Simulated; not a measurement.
# InCs2Cl6Na, a composed functional: a self-consistent calculation at fixed positions

Program: an electronic-structure code (development build), plane waves with its own PAW datasets. The cell is disordered. It was generated, and needn't be a real material.

## Input

Lengths are in Å, energies in eV and positions fractional. Keys for the starting density, mixing and convergence are left out.

```yaml
crystal:
  lattice:
    - [7.679067, -0.222843, 0.125367]
    - [-0.058808, 6.326612, 0.720035]
    - [0.796122, 0.603451, 6.520183]
  atoms:
    - { symbol: In, position: [0.136148, 0.244959, 0.949078] }
    - { symbol: Cs, position: [0.560383, 0.518387, 0.023149] }
    - { symbol: Cs, position: [0.035294, 0.671736, 0.236754] }
    - { symbol: Cl, position: [0.805935, 0.87572, 0.621859] }
    - { symbol: Cl, position: [0.558707, 0.785548, 0.433503] }
    - { symbol: Cl, position: [0.398088, 0.005613, 0.170859] }
    - { symbol: Cl, position: [0.33966, 0.935311, 0.824944] }
    - { symbol: Cl, position: [0.617868, 0.168998, 0.69468] }
    - { symbol: Cl, position: [0.791067, 0.071157, 0.023693] }
    - { symbol: Na, position: [0.145369, 0.122824, 0.503254] }
kpoints:
  mp_grid: { grid: [3, 3, 3], shift: [0.5, 0.5, 0.5] }
magnetization:
  spin_polarized: false
scf:
  occupations: { method: methfessel_paxton, width: 0.0466 }
  lower_state_search: "off"
hamiltonian:
  pseudopotentials: { kind: paw }
  xc: { exchange: r2scan, correlation: pbe }
basis:
  ecutwfc: 500
```

## Result

- Free energy: -24979.0932 eV per cell, -2497.9093 eV per atom (its zero depends on the PAW datasets)
- Energy extrapolated to zero smearing: -24979.0947 eV per cell
- Valence electrons: 82
- k-points at the start of the run: 14
- Spin: not polarised

Electrons near each atom are the smooth valence density's integral over a sphere (radii in Å: In 1.40, Cs 1.40, Cl 1.28, Na 1.40). The spheres may overlap, only waves up to 11 Å⁻¹ are summed, and the values aren't ionic charges.

| Atom | Electrons |
|---|---|
| In 1 | 11.28 |
| Cs 2 | 6.71 |
| Cs 3 | 6.70 |
| Cl 4 | 6.19 |
| Cl 5 | 6.12 |
| Cl 6 | 6.22 |
| Cl 7 | 6.27 |
| Cl 8 | 6.22 |
| Cl 9 | 6.21 |
| Na 10 | 8.14 |

Long-wave Fourier components of the smooth valence density, as its integral over the cell times exp(-iG·r), in electrons:

| h k l | d, Å | Re | Im |
|---|---|---|---|
| 1 0 0 | 7.598 | -2.43 | -4.51 |
| 0 0 1 | 6.393 | 9.46 | 2.80 |
| 0 1 0 | 6.224 | 22.0 | -5.60 |
| 1 0 1 | 5.282 | -3.01 | -6.82 |
| 0 1 1 | 5.012 | 3.88 | -3.59 |
| 1 -1 0 | 4.976 | 8.01 | 4.28 |
| 1 1 0 | 4.668 | -10.1 | -10.1 |
| 1 0 -1 | 4.577 | 2.14 | -2.67 |
| 1 1 1 | 4.306 | 2.65 | 0.03 |
| 1 -1 -1 | 4.072 | 0.14 | -1.03 |
| 0 1 -1 | 4.057 | -14.1 | -15.7 |
| 2 0 0 | 3.799 | -0.48 | -14.4 |
| 1 -1 1 | 3.796 | -5.71 | 5.09 |
| 2 0 1 | 3.495 | 1.10 | -5.89 |

This state isn't known to be the ground state.
